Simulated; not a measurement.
# OAuF6, r2SCAN: a self-consistent calculation at fixed positions

Program: an electronic-structure code (development build), plane waves with its own PAW datasets. The cell is a known structure type with other elements put in, at an estimated volume. It was generated, and needn't be a real material.

## Input

Lengths are in Å, energies in eV and positions fractional. Keys for the starting density, mixing and convergence are left out.

```yaml
crystal:
  lattice:
    - [3.409837, 1.968671, 2.218332]
    - [-3.409837, 1.968671, 2.218332]
    - [0.0, -3.937342, 2.218332]
  atoms:
    - { symbol: O, position: [0.5, 0.5001, 0.5] }
    - { symbol: Au, position: [0.0, 0.0, 0.0] }
    - { symbol: F, position: [0.2787, 0.2787, 0.9493] }
    - { symbol: F, position: [0.9493, 0.2787, 0.2787] }
    - { symbol: F, position: [0.2787, 0.9493, 0.2787] }
    - { symbol: F, position: [0.0507, 0.7213, 0.7213] }
    - { symbol: F, position: [0.7213, 0.7213, 0.0507] }
    - { symbol: F, position: [0.7213, 0.0507, 0.7213] }
kpoints:
  mp_grid: { grid: [4, 4, 4], shift: [0.0, 0.0, 0.0] }
magnetization:
  spin_polarized: false
scf:
  occupations: { method: fermi_dirac, width: 0.0278 }
  lower_state_search: "off"
hamiltonian:
  pseudopotentials: { kind: paw }
  xc: r2scan
basis:
  ecutwfc: 500
```

## Result

- Free energy: -18567.9894 eV per cell, -2320.9987 eV per atom (its zero depends on the PAW datasets)
- Energy extrapolated to zero smearing: -18567.9761 eV per cell
- Valence electrons: 67
- k-points at the start of the run: 24
- Spin: not polarised

Electrons near each atom are the smooth valence density's integral over a sphere (radii in Å: O 0.95, Au 1.40, F 0.96). The spheres may overlap, only waves up to 11 Å⁻¹ are summed, and the values aren't ionic charges.

| Atom | Electrons |
|---|---|
| O 1 | 5.01 |
| Au 2 | 21.58 |
| F 3 | 6.86 |
| F 4 | 6.86 |
| F 5 | 6.86 |
| F 6 | 6.86 |
| F 7 | 6.86 |
| F 8 | 6.86 |

Long-wave Fourier components of the smooth valence density, as its integral over the cell times exp(-iG·r), in electrons:

| h k l | d, Å | Re | Im |
|---|---|---|---|
| 1 0 0 | 4.417 | 16.7 | 0.00 |
| 0 0 1 | 4.417 | 16.7 | 0.00 |
| 0 1 0 | 4.417 | 16.7 | 0.00 |
| 1 0 -1 | 3.410 | 17.4 | 0.00 |
| 1 -1 0 | 3.410 | 17.4 | 0.00 |
| 0 1 -1 | 3.410 | 17.4 | 0.00 |
| 0 1 1 | 2.899 | 8.02 | 0.00 |
| 1 1 0 | 2.899 | 8.02 | 0.00 |
| 1 0 1 | 2.899 | 8.02 | 0.00 |
| 1 -1 -1 | 2.699 | 17.7 | 0.00 |
| 1 1 -1 | 2.699 | 17.7 | 0.00 |
| 1 -1 1 | 2.699 | 17.7 | 0.00 |
| 1 1 1 | 2.218 | -21.5 | 0.00 |
| 2 0 0 | 2.209 | 1.89 | 0.00 |

This state isn't known to be the ground state.
